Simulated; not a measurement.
# In3, a composed functional: a self-consistent calculation at fixed positions

Program: an electronic-structure code (development build), plane waves with its own PAW datasets. The cell is a crystal's, with a point defect. It was generated, and needn't be a real material.

## Input

Lengths are in Å, energies in eV and positions fractional. Keys for the starting density, mixing and convergence are left out.

```yaml
crystal:
  lattice:
    - [4.474468, 0.061309, 0.009612]
    - [0.061309, 4.483933, -0.064203]
    - [0.009612, -0.064203, 4.382366]
  atoms:
    - { symbol: In, position: [0.0033, 0.509834, 0.42731] }
    - { symbol: In, position: [0.579301, 0.989751, 0.496098] }
    - { symbol: In, position: [0.565535, 0.509905, 0.958403] }
kpoints:
  mp_grid: { grid: [4, 4, 4], shift: [0.0, 0.0, 0.0] }
magnetization:
  spin_polarized: false
scf:
  occupations: { method: tetrahedron }
  lower_state_search: "off"
hamiltonian:
  pseudopotentials: { kind: paw }
  xc:
    exchange: { pbe: { weight: 1.0, kappa: 1.18, mu: 0.1385 } }
    correlation: { pbe: { weight: 1.0, beta: 0.0321 } }
basis:
  ecutwfc: 420
```

## Result

- Free energy: -16646.5399 eV per cell, -5548.8466 eV per atom (its zero depends on the PAW datasets)
- Valence electrons: 39
- k-points at the start of the run: 36
- Spin: not polarised

Electrons near each atom are the smooth valence density's integral over a sphere (radii in Å: In 1.40). The spheres may overlap, only waves up to 11 Å⁻¹ are summed, and the values aren't ionic charges.

| Atom | Electrons |
|---|---|
| In 1 | 11.46 |
| In 2 | 11.45 |
| In 3 | 11.46 |

Long-wave Fourier components of the smooth valence density, as its integral over the cell times exp(-iG·r), in electrons:

| h k l | d, Å | Re | Im |
|---|---|---|---|
| 0 1 0 | 4.481 | -9.87 | 1.86 |
| 1 0 0 | 4.473 | -7.85 | 8.46 |
| 0 0 1 | 4.381 | -9.08 | -2.02 |
| 1 1 0 | 3.210 | -8.08 | 0.34 |
| 0 1 -1 | 3.179 | -8.52 | -1.75 |
| 1 0 1 | 3.138 | -7.84 | -5.75 |
| 1 -1 0 | 3.123 | -7.02 | 1.14 |
| 1 0 -1 | 3.122 | -6.24 | 4.53 |
| 0 1 1 | 3.088 | -8.10 | 0.78 |
| 1 1 -1 | 2.611 | 16.5 | -10.7 |
| 1 -1 1 | 2.572 | 17.7 | -0.81 |
| 1 1 1 | 2.568 | 18.3 | -1.60 |
| 1 -1 -1 | 2.515 | 16.2 | -9.68 |
| 0 2 0 | 2.241 | 16.4 | -0.67 |

This state isn't known to be the ground state.
